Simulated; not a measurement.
# Zn15O16, r2SCAN +U: a self-consistent calculation at fixed positions

Program: an electronic-structure code (development build), plane waves with its own PAW datasets. The cell is a crystal's, with a point defect. It was generated, and needn't be a real material.

## Input

Lengths are in Å, energies in eV and positions fractional. Keys for the starting density, mixing and convergence are left out.

```yaml
crystal:
  lattice:
    - [6.58380055, 0.0, 0.0]
    - [-3.29190027, 5.70173853, 0.0]
    - [0.0, 0.0, 10.63283788]
  atoms:
    - { symbol: Zn, position: [0.166666667, 0.833333333, 0.5] }
    - { symbol: Zn, position: [0.166666667, 0.333333333, 0.0] }
    - { symbol: Zn, position: [0.166666667, 0.333333333, 0.5] }
    - { symbol: Zn, position: [0.666666667, 0.833333333, 0.0] }
    - { symbol: Zn, position: [0.666666667, 0.833333333, 0.5] }
    - { symbol: Zn, position: [0.666666667, 0.333333333, 0.0] }
    - { symbol: Zn, position: [0.666666667, 0.333333333, 0.5] }
    - { symbol: Zn, position: [0.333333333, 0.666666667, 0.25] }
    - { symbol: Zn, position: [0.333333333, 0.666666667, 0.75] }
    - { symbol: Zn, position: [0.333333333, 0.166666667, 0.25] }
    - { symbol: Zn, position: [0.333333333, 0.166666667, 0.75] }
    - { symbol: Zn, position: [0.833333333, 0.666666667, 0.25] }
    - { symbol: Zn, position: [0.833333333, 0.666666667, 0.75] }
    - { symbol: Zn, position: [0.833333333, 0.166666667, 0.25] }
    - { symbol: Zn, position: [0.833333333, 0.166666667, 0.75] }
    - { symbol: O, position: [0.166666667, 0.833333333, 0.19861754] }
    - { symbol: O, position: [0.166666667, 0.833333333, 0.6895] }
    - { symbol: O, position: [0.166666667, 0.333333333, 0.1895] }
    - { symbol: O, position: [0.166666667, 0.333333333, 0.6895] }
    - { symbol: O, position: [0.666666667, 0.833333333, 0.1895] }
    - { symbol: O, position: [0.666666667, 0.833333333, 0.6895] }
    - { symbol: O, position: [0.666666667, 0.333333333, 0.1895] }
    - { symbol: O, position: [0.666666667, 0.333333333, 0.6895] }
    - { symbol: O, position: [0.333333333, 0.666666667, 0.4395] }
    - { symbol: O, position: [0.341385961, 0.658614039, 0.936576896], spin: 1.0 }
    - { symbol: O, position: [0.333333333, 0.166666667, 0.4395] }
    - { symbol: O, position: [0.341385961, 0.182771923, 0.936576896] }
    - { symbol: O, position: [0.833333333, 0.666666667, 0.4395] }
    - { symbol: O, position: [0.817228077, 0.658614039, 0.936576896], spin: 1.0 }
    - { symbol: O, position: [0.833333333, 0.166666667, 0.4395] }
    - { symbol: O, position: [0.833333333, 0.166666667, 0.9395] }
kpoints:
  mp_grid: { grid: [3, 3, 2], shift: [0.0, 0.0, 0.5] }
magnetization:
  spin_polarized: true
scf:
  occupations: { method: gaussian, width: 0.0162 }
hamiltonian:
  pseudopotentials: { kind: paw }
  xc: r2scan
  hubbard:
    projectors: all-electron-ortho-atomic
    sites: [{ species: O, l: p, u_eff: 8.95 }]
basis:
  ecutwfc: 500
```

## Result

- Free energy: -58952.2254 eV per cell, -1901.6847 eV per atom (its zero depends on the PAW datasets)
- Energy extrapolated to zero smearing: -58952.2254 eV per cell
- Valence electrons: 276
- k-points at the start of the run: 6
- Spin: collinear

Electrons near each atom are the smooth valence density's integral over a sphere (radii in Å: Zn 1.40, O 0.95). The spheres may overlap, only waves up to 11 Å⁻¹ are summed, and the values aren't ionic charges. The spin moments are the program's own, from other spheres that don't overlap.

| Atom | Electrons | Spin moment, μB |
|---|---|---|
| Zn 1 | 11.51 | 0.00 |
| Zn 2 | 11.56 | 0.01 |
| Zn 3 | 11.51 | 0.00 |
| Zn 4 | 11.53 | 0.02 |
| Zn 5 | 11.51 | 0.00 |
| Zn 6 | 11.56 | 0.01 |
| Zn 7 | 11.51 | 0.00 |
| Zn 8 | 11.55 | 0.00 |
| Zn 9 | 11.52 | 0.01 |
| Zn 10 | 11.54 | 0.00 |
| Zn 11 | 11.55 | 0.00 |
| Zn 12 | 11.55 | 0.00 |
| Zn 13 | 11.52 | 0.01 |
| Zn 14 | 11.50 | 0.00 |
| Zn 15 | 11.51 | 0.00 |
| O 16 | 5.78 | 0.00 |
| O 17 | 5.83 | 0.00 |
| O 18 | 5.83 | 0.00 |
| O 19 | 5.83 | 0.00 |
| O 20 | 5.83 | 0.00 |
| O 21 | 5.83 | 0.00 |
| O 22 | 5.83 | 0.00 |
| O 23 | 5.83 | 0.00 |
| O 24 | 5.83 | 0.00 |
| O 25 | 5.53 | 0.80 |
| O 26 | 5.83 | 0.00 |
| O 27 | 5.77 | 0.04 |
| O 28 | 5.83 | 0.00 |
| O 29 | 5.53 | 0.80 |
| O 30 | 5.83 | 0.00 |
| O 31 | 5.83 | 0.00 |

Long-wave Fourier components of the smooth valence density, as its integral over the cell times exp(-iG·r), in electrons:

| h k l | d, Å | Re | Im |
|---|---|---|---|
| 0 0 1 | 10.633 | -12.1 | -0.10 |
| 0 1 0 | 5.702 | -5.85 | -10.1 |
| 1 0 0 | 5.702 | -6.16 | 9.35 |
| 1 -1 0 | 5.702 | 6.16 | 9.35 |
| 0 0 2 | 5.316 | -11.6 | 0.48 |
| 0 1 1 | 5.025 | -5.18 | -10.4 |
| 0 1 -1 | 5.025 | -6.30 | -9.68 |
| 1 0 1 | 5.025 | -6.35 | 8.91 |
| 1 0 -1 | 5.025 | -5.78 | 9.96 |
| 1 -1 1 | 5.025 | 5.78 | 9.96 |
| 1 -1 -1 | 5.025 | 6.35 | 8.91 |
| 0 1 2 | 3.888 | -4.94 | -9.55 |
| 0 1 -2 | 3.888 | -5.51 | -9.06 |
| 1 0 2 | 3.888 | -5.34 | 8.38 |

This state isn't known to be the ground state.
